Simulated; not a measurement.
# Cl10Pa2, r2SCAN: a self-consistent calculation at fixed positions

Program: an electronic-structure code (development build), plane waves with its own PAW datasets. The cell matches entry 2310374 of the Crystallography Open Database, at 1.004 times its volume per atom.

## Input

Lengths are in Å, energies in eV and positions fractional. Keys for the starting density, mixing and convergence are left out.

```yaml
crystal:
  lattice:
    - [3.989791, 5.681823, 0.0]
    - [3.989791, -5.681823, 0.0]
    - [2.222719, 0.0, -8.06953]
  atoms:
    - { symbol: Cl, position: [0.2885, 0.7115, 0.75] }
    - { symbol: Cl, position: [0.7115, 0.2885, 0.25] }
    - { symbol: Cl, position: [0.3818, 0.2544, 0.6635] }
    - { symbol: Cl, position: [0.7456, 0.6182, 0.8365] }
    - { symbol: Cl, position: [0.6182, 0.7456, 0.3365] }
    - { symbol: Cl, position: [0.2544, 0.3818, 0.1635] }
    - { symbol: Cl, position: [0.1234, 0.8654, 0.4376] }
    - { symbol: Cl, position: [0.1346, 0.8766, 0.0624] }
    - { symbol: Cl, position: [0.8766, 0.1346, 0.5624] }
    - { symbol: Cl, position: [0.8654, 0.1234, 0.9376] }
    - { symbol: Pa, position: [0.0717, 0.9283, 0.75] }
    - { symbol: Pa, position: [0.9283, 0.0717, 0.25] }
kpoints:
  mp_grid: { grid: [3, 3, 3], shift: [0.0, 0.0, 0.0] }
magnetization:
  spin_polarized: false
scf:
  occupations: { method: fermi_dirac }
  lower_state_search: "off"
hamiltonian:
  pseudopotentials: { kind: paw }
  xc: r2scan
basis:
  ecutwfc: 500
```

## Result

- Free energy: -38175.6425 eV per cell, -3181.3035 eV per atom (its zero depends on the PAW datasets)
- Energy extrapolated to zero smearing: -38175.6425 eV per cell
- Valence electrons: 96
- k-points at the start of the run: 10
- Spin: not polarised

Electrons near each atom are the smooth valence density's integral over a sphere (radii in Å: Cl 1.28, Pa 1.40). The spheres may overlap, only waves up to 11 Å⁻¹ are summed, and the values aren't ionic charges.

| Atom | Electrons |
|---|---|
| Cl 1 | 6.26 |
| Cl 2 | 6.26 |
| Cl 3 | 6.25 |
| Cl 4 | 6.25 |
| Cl 5 | 6.25 |
| Cl 6 | 6.25 |
| Cl 7 | 6.27 |
| Cl 8 | 6.27 |
| Cl 9 | 6.27 |
| Cl 10 | 6.27 |
| Pa 11 | 9.71 |
| Pa 12 | 9.71 |

Long-wave Fourier components of the smooth valence density, as its integral over the cell times exp(-iG·r), in electrons:

| h k l | d, Å | Re | Im |
|---|---|---|---|
| 0 1 0 | 6.370 | 22.1 | 0.00 |
| 1 0 0 | 6.370 | 22.1 | 0.00 |
| 1 -1 0 | 5.682 | 16.0 | 0.00 |
| 0 1 1 | 5.639 | -13.4 | 0.00 |
| 1 0 1 | 5.639 | 13.4 | 0.00 |
| 1 -1 1 | 4.646 | 12.5 | 0.00 |
| 1 -1 -1 | 4.646 | -12.5 | 0.00 |
| 0 1 -1 | 4.538 | 5.02 | 0.00 |
| 1 0 -1 | 4.538 | -5.02 | 0.00 |
| 0 0 2 | 4.035 | -18.8 | 0.00 |
| 1 1 0 | 3.846 | 28.2 | 0.00 |
| 0 1 2 | 3.808 | -11.2 | 0.00 |
| 1 0 2 | 3.808 | -11.2 | 0.00 |
| 1 -2 0 | 3.398 | -6.88 | 0.00 |

This state isn't known to be the ground state.
